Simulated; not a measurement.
# Rh2SnCu3P2Yb, a composed functional: a self-consistent calculation at fixed positions

Program: an electronic-structure code (development build), plane waves with its own PAW datasets. The cell is a stack of two films. It was generated, and needn't be a real material.

## Input

Lengths are in Å, energies in eV and positions fractional. Keys for the starting density, mixing and convergence are left out.

```yaml
crystal:
  lattice:
    - [4.247308, 0.0009, 0.002321]
    - [2.124433, 3.680154, 0.001572]
    - [0.005827, 0.001195, 10.667708]
  atoms:
    - { symbol: Rh, position: [0.327443, 0.751802, 0.140835] }
    - { symbol: Rh, position: [0.018205, 0.425696, 0.323923] }
    - { symbol: Sn, position: [0.683931, 0.118823, 0.23037] }
    - { symbol: Cu, position: [0.008337, 0.430201, 0.051587] }
    - { symbol: Cu, position: [0.271651, 0.816287, 0.44356] }
    - { symbol: Cu, position: [0.614348, 0.146225, 0.886315] }
    - { symbol: P, position: [0.256726, 0.833431, 0.807291] }
    - { symbol: P, position: [0.590252, 0.189817, 0.526695] }
    - { symbol: Yb, position: [0.936397, 0.489345, 0.672195] }
kpoints:
  mp_grid: { grid: [5, 5, 2], shift: [0.0, 0.0, 0.5] }
magnetization:
  spin_polarized: false
scf:
  occupations: { method: gaussian, width: 0.1354 }
  lower_state_search: standard
hamiltonian:
  pseudopotentials: { kind: paw }
  xc: { exchange: r2scan, correlation: pbe }
basis:
  ecutwfc: 500
```

## Result

- Free energy: -54082.9319 eV per cell, -6009.2147 eV per atom (its zero depends on the PAW datasets)
- Energy extrapolated to zero smearing: -54082.9069 eV per cell
- Valence electrons: 139
- k-points at the start of the run: 25
- Spin: not polarised

Electrons near each atom are the smooth valence density's integral over a sphere (radii in Å: Rh 1.40, Sn 1.40, Cu 1.40, P 1.39, Yb 1.40). The spheres may overlap, only waves up to 11 Å⁻¹ are summed, and the values aren't ionic charges.

| Atom | Electrons |
|---|---|
| Rh 1 | 16.35 |
| Rh 2 | 16.23 |
| Sn 3 | 12.46 |
| Cu 4 | 18.32 |
| Cu 5 | 18.41 |
| Cu 6 | 18.23 |
| P 7 | 4.46 |
| P 8 | 4.43 |
| Yb 9 | 21.96 |

Long-wave Fourier components of the smooth valence density, as its integral over the cell times exp(-iG·r), in electrons:

| h k l | d, Å | Re | Im |
|---|---|---|---|
| 0 0 1 | 10.668 | 5.11 | -15.1 |
| 0 0 2 | 5.334 | -4.34 | -3.50 |
| 0 1 0 | 3.680 | -18.3 | -5.74 |
| 1 1 0 | 3.679 | -11.4 | -6.83 |
| 1 0 0 | 3.678 | 19.0 | -4.00 |
| 0 0 3 | 3.556 | 4.15 | -10.1 |
| 1 1 1 | 3.479 | -11.9 | 1.67 |
| 0 1 1 | 3.479 | 10.2 | -19.2 |
| 0 1 -1 | 3.478 | -7.20 | -13.0 |
| 1 0 1 | 3.478 | -24.8 | 10.4 |
| 1 1 -1 | 3.477 | 1.15 | 26.5 |
| 1 0 -1 | 3.476 | 10.3 | 11.4 |
| 1 1 2 | 3.030 | -10.1 | 6.44 |
| 0 1 2 | 3.029 | 13.9 | 33.0 |

This state isn't known to be the ground state.
